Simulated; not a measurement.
# CdY, PBE: a self-consistent calculation at fixed positions

Program: an electronic-structure code (development build), plane waves with its own PAW datasets. The cell is a known structure type with other elements put in, then strained and with its atoms displaced. It was generated, and needn't be a real material.

## Input

Lengths are in Å, energies in eV and positions fractional. Keys for the starting density, mixing and convergence are left out.

```yaml
crystal:
  lattice:
    - [3.567633, 0.051113, 0.011307]
    - [0.051113, 3.547164, -0.023626]
    - [0.011307, -0.023626, 3.660776]
  atoms:
    - { symbol: Cd, position: [0.993722, 0.003518, 0.994317] }
    - { symbol: "Y", position: [0.461031, 0.512202, 0.482537] }
kpoints:
  mp_grid: { grid: [5, 5, 5], shift: [0.0, 0.5, 0.0] }
magnetization:
  spin_polarized: false
scf:
  occupations: { method: fermi_dirac }
  lower_state_search: "off"
hamiltonian:
  pseudopotentials: { kind: paw }
  xc: pbe
basis:
  ecutwfc: 420
```

## Result

- Free energy: -12103.6525 eV per cell, -6051.8263 eV per atom (its zero depends on the PAW datasets)
- Energy extrapolated to zero smearing: -12103.6165 eV per cell
- Valence electrons: 31
- k-points at the start of the run: 63
- Spin: not polarised

Electrons near each atom are the smooth valence density's integral over a sphere (radii in Å: Cd 1.40, Y 1.40). The spheres may overlap, only waves up to 11 Å⁻¹ are summed, and the values aren't ionic charges.

| Atom | Electrons |
|---|---|
| Cd 1 | 18.95 |
| Y 2 | 8.94 |

Long-wave Fourier components of the smooth valence density, as the integral over the cell of the density times exp(-iG·r), in electrons:

| h k l | d, Å | Re | Im |
|---|---|---|---|
| 0 0 1 | 3.660 | 8.77 | -0.17 |
| 1 0 0 | 3.567 | 8.88 | -0.94 |
| 0 1 0 | 3.546 | 8.71 | 0.15 |
| 0 1 -1 | 2.564 | 16.1 | -1.47 |
| 1 0 1 | 2.563 | 15.9 | 2.36 |
| 1 1 0 | 2.551 | 16.0 | 0.91 |
| 1 0 -1 | 2.546 | 16.0 | 0.61 |
| 0 1 1 | 2.530 | 15.9 | 0.30 |
| 1 -1 0 | 2.479 | 15.4 | 1.99 |
| 1 1 -1 | 2.098 | 6.49 | -0.36 |
| 1 1 1 | 2.088 | 6.57 | -0.36 |
| 1 -1 1 | 2.066 | 6.64 | -0.37 |
| 1 -1 -1 | 2.040 | 6.40 | -0.39 |
| 0 0 2 | 1.830 | 10.4 | 1.09 |

This state isn't known to be the ground state.
